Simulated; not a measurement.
# BrCuS4K2Cr2, PBE: a self-consistent calculation at fixed positions

Program: an electronic-structure code (development build), plane waves with its own PAW datasets. The cell is a stack of two films. It was generated, and needn't be a real material.

## Input

Lengths are in Å, energies in eV and positions fractional. Keys for the starting density, mixing and convergence are left out.

```yaml
crystal:
  lattice:
    - [3.923642, 0.047151, -0.017298]
    - [1.920987, -3.252192, -0.03464]
    - [-0.077147, 0.133845, 16.90527]
  atoms:
    - { symbol: Br, position: [0.251425, 0.821479, 0.071934] }
    - { symbol: Cu, position: [0.61127, 0.216073, 0.132558] }
    - { symbol: S, position: [0.92809, 0.281909, 0.530092] }
    - { symbol: S, position: [0.173412, 0.670418, 0.879595] }
    - { symbol: S, position: [0.196922, 0.664884, 0.279289] }
    - { symbol: S, position: [0.534803, 0.963712, 0.646078] }
    - { symbol: K, position: [0.600992, 0.950302, 0.38502] }
    - { symbol: K, position: [0.893261, 0.393413, 0.744834] }
    - { symbol: Cr, position: [0.189417, 0.681444, 0.598005] }
    - { symbol: Cr, position: [0.528603, 0.028527, 0.953432] }
kpoints:
  mp_grid: { grid: [5, 6, 1], shift: [0.0, 0.5, 0.0] }
magnetization:
  spin_polarized: false
scf:
  occupations: { method: fermi_dirac }
  lower_state_search: "off"
hamiltonian:
  pseudopotentials: { kind: paw }
  xc: pbe
basis:
  ecutwfc: 420
```

## Result

- Free energy: -22847.3485 eV per cell, -2284.7348 eV per atom (its zero depends on the PAW datasets)
- Energy extrapolated to zero smearing: -22847.0697 eV per cell
- Valence electrons: 96
- k-points at the start of the run: 15
- Spin: not polarised

Electrons near each atom are the smooth valence density's integral over a sphere (radii in Å: Br 1.40, Cu 1.40, S 1.32, K 1.40, Cr 1.40). The spheres may overlap, only waves up to 11 Å⁻¹ are summed, and the values aren't ionic charges.

| Atom | Electrons |
|---|---|
| Br 1 | 6.23 |
| Cu 2 | 18.37 |
| S 3 | 5.34 |
| S 4 | 5.26 |
| S 5 | 5.07 |
| S 6 | 5.56 |
| K 7 | 7.94 |
| K 8 | 8.04 |
| Cr 9 | 13.53 |
| Cr 10 | 12.93 |

Long-wave Fourier components of the smooth valence density, as its integral over the cell times exp(-iG·r), in electrons:

| h k l | d, Å | Re | Im |
|---|---|---|---|
| 0 0 1 | 16.903 | 7.70 | 1.99 |
| 0 0 2 | 8.452 | 9.06 | -20.4 |
| 0 0 3 | 5.634 | 3.04 | 4.43 |
| 0 0 4 | 4.226 | -22.8 | 1.55 |
| 1 0 0 | 3.402 | -15.7 | 1.84 |
| 0 0 5 | 3.381 | -1.69 | 24.5 |
| 1 0 1 | 3.336 | -9.54 | 20.3 |
| 1 0 -1 | 3.335 | -24.6 | -6.28 |
| 1 1 0 | 3.329 | 2.52 | 20.9 |
| 1 1 -1 | 3.276 | -12.8 | 14.4 |
| 0 1 0 | 3.275 | 10.4 | -3.30 |
| 1 1 1 | 3.257 | 10.5 | 2.19 |
| 0 1 -1 | 3.225 | 19.3 | -6.12 |
| 0 1 1 | 3.205 | 1.12 | -20.9 |

This state isn't known to be the ground state.
